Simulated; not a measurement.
# Tl2La2O2, r2SCAN: a self-consistent calculation at fixed positions

Program: an electronic-structure code (development build), plane waves with its own PAW datasets. The cell is a known structure type with other elements put in, at an estimated volume. It was generated, and needn't be a real material.

## Input

Lengths are in Å, energies in eV and positions fractional. Keys for the starting density, mixing and convergence are left out.

```yaml
crystal:
  lattice:
    - [0.0, 3.565822, 0.0]
    - [6.336941, -1.782911, 0.0]
    - [1.758115, 0.0, -5.935296]
  atoms:
    - { symbol: Tl, position: [0.362, 0.724, 0.851] }
    - { symbol: Tl, position: [0.638, 0.276, 0.149] }
    - { symbol: La, position: [0.128, 0.256, 0.654] }
    - { symbol: La, position: [0.872, 0.744, 0.346] }
    - { symbol: O, position: [0.748, 0.496, 0.76] }
    - { symbol: O, position: [0.252, 0.504, 0.24] }
kpoints:
  mp_grid: { grid: [5, 3, 3], shift: [0.5, 0.5, 0.0] }
magnetization:
  spin_polarized: false
scf:
  occupations: { method: gaussian, width: 0.0347 }
  lower_state_search: "off"
hamiltonian:
  pseudopotentials: { kind: paw }
  xc: r2scan
basis:
  ecutwfc: 500
```

## Result

- Free energy: -36585.9613 eV per cell, -6097.6602 eV per atom (its zero depends on the PAW datasets)
- Energy extrapolated to zero smearing: -36585.9598 eV per cell
- Valence electrons: 60
- k-points at the start of the run: 23
- Spin: not polarised

Electrons near each atom are the smooth valence density's integral over a sphere (radii in Å: Tl 1.40, La 1.40, O 0.95). The spheres may overlap, only waves up to 11 Å⁻¹ are summed, and the values aren't ionic charges.

| Atom | Electrons |
|---|---|
| Tl 1 | 11.32 |
| Tl 2 | 11.32 |
| La 3 | 8.23 |
| La 4 | 8.23 |
| O 5 | 5.64 |
| O 6 | 5.64 |

Long-wave Fourier components of the smooth valence density, as its integral over the cell times exp(-iG·r), in electrons:

| h k l | d, Å | Re | Im |
|---|---|---|---|
| 0 1 0 | 6.076 | -15.4 | 0.00 |
| 0 0 1 | 5.935 | 4.28 | 0.00 |
| 0 1 1 | 5.017 | -6.11 | 0.00 |
| 0 1 -1 | 3.747 | 2.46 | 0.00 |
| 1 0 0 | 3.422 | -3.75 | 0.00 |
| 1 -1 0 | 3.422 | -3.74 | 0.00 |
| 0 2 1 | 3.083 | -0.22 | 0.00 |
| 1 0 1 | 3.072 | -4.14 | 0.00 |
| 1 -1 -1 | 3.072 | -4.14 | 0.00 |
| 0 2 0 | 3.038 | -12.5 | 0.00 |
| 0 1 2 | 3.027 | -10.8 | 0.00 |
| 0 0 2 | 2.968 | -15.7 | 0.00 |
| 1 0 -1 | 2.867 | -11.6 | 0.00 |
| 1 -1 1 | 2.867 | -11.6 | 0.00 |

This state isn't known to be the ground state.
